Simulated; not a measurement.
# Ta2S4, PBE: a self-consistent calculation at fixed positions

Program: an electronic-structure code (development build), plane waves with its own PAW datasets. The cell is strained, with displaced atoms. It was generated, and needn't be a real material.

## Input

Lengths are in Å, energies in eV and positions fractional. Keys for the starting density, mixing and convergence are left out.

```yaml
crystal:
  lattice:
    - [5.058414, 2.943616, 0.015366]
    - [-1.656357, 2.892034, -0.015549]
    - [3.384425, 0.009995, 5.920721]
  atoms:
    - { symbol: Ta, position: [0.019261, 0.033112, 0.988129] }
    - { symbol: Ta, position: [0.513749, 0.516339, 0.998658] }
    - { symbol: S, position: [0.032695, 0.619623, 0.262845] }
    - { symbol: S, position: [0.528399, 0.186256, 0.25528] }
    - { symbol: S, position: [0.459179, 0.859002, 0.733052] }
    - { symbol: S, position: [0.985601, 0.372947, 0.763796] }
kpoints:
  mp_grid: { grid: [4, 6, 3], shift: [0.0, 0.0, 0.5] }
magnetization:
  spin_polarized: false
scf:
  occupations: { method: fermi_dirac }
  lower_state_search: "off"
hamiltonian:
  pseudopotentials: { kind: paw }
  xc: pbe
basis:
  ecutwfc: 420
```

## Result

- Free energy: -23478.0639 eV per cell, -3913.0106 eV per atom (its zero depends on the PAW datasets)
- Energy extrapolated to zero smearing: -23478.0151 eV per cell
- Valence electrons: 50
- k-points at the start of the run: 38
- Spin: not polarised

Electrons near each atom are the smooth valence density's integral over a sphere (radii in Å: Ta 1.40, S 1.32). The spheres may overlap, only waves up to 11 Å⁻¹ are summed, and the values aren't ionic charges.

| Atom | Electrons |
|---|---|
| Ta 1 | 11.58 |
| Ta 2 | 11.30 |
| S 3 | 5.43 |
| S 4 | 5.50 |
| S 5 | 5.48 |
| S 6 | 5.72 |

Long-wave Fourier components of the smooth valence density, as its integral over the cell times exp(-iG·r), in electrons:

| h k l | d, Å | Re | Im |
|---|---|---|---|
| 0 0 1 | 5.905 | 20.4 | 0.83 |
| 1 0 1 | 5.255 | 1.31 | 0.68 |
| 1 0 0 | 5.233 | 0.08 | -1.22 |
| 1 0 2 | 3.275 | -0.13 | 2.72 |
| 1 0 -1 | 3.258 | -0.06 | -0.75 |
| 0 1 -1 | 3.215 | 0.38 | -2.55 |
| 0 1 0 | 3.200 | -1.27 | -1.30 |
| 0 0 2 | 2.953 | 2.59 | 1.55 |
| 2 0 1 | 2.926 | 8.71 | -2.10 |
| 1 1 0 | 2.905 | 7.56 | -3.00 |
| 1 -1 1 | 2.887 | 6.31 | 0.93 |
| 2 0 2 | 2.627 | 3.79 | -0.82 |
| 2 0 0 | 2.616 | 18.1 | -2.43 |
| 1 1 -1 | 2.612 | 3.45 | -2.91 |

This state isn't known to be the ground state.
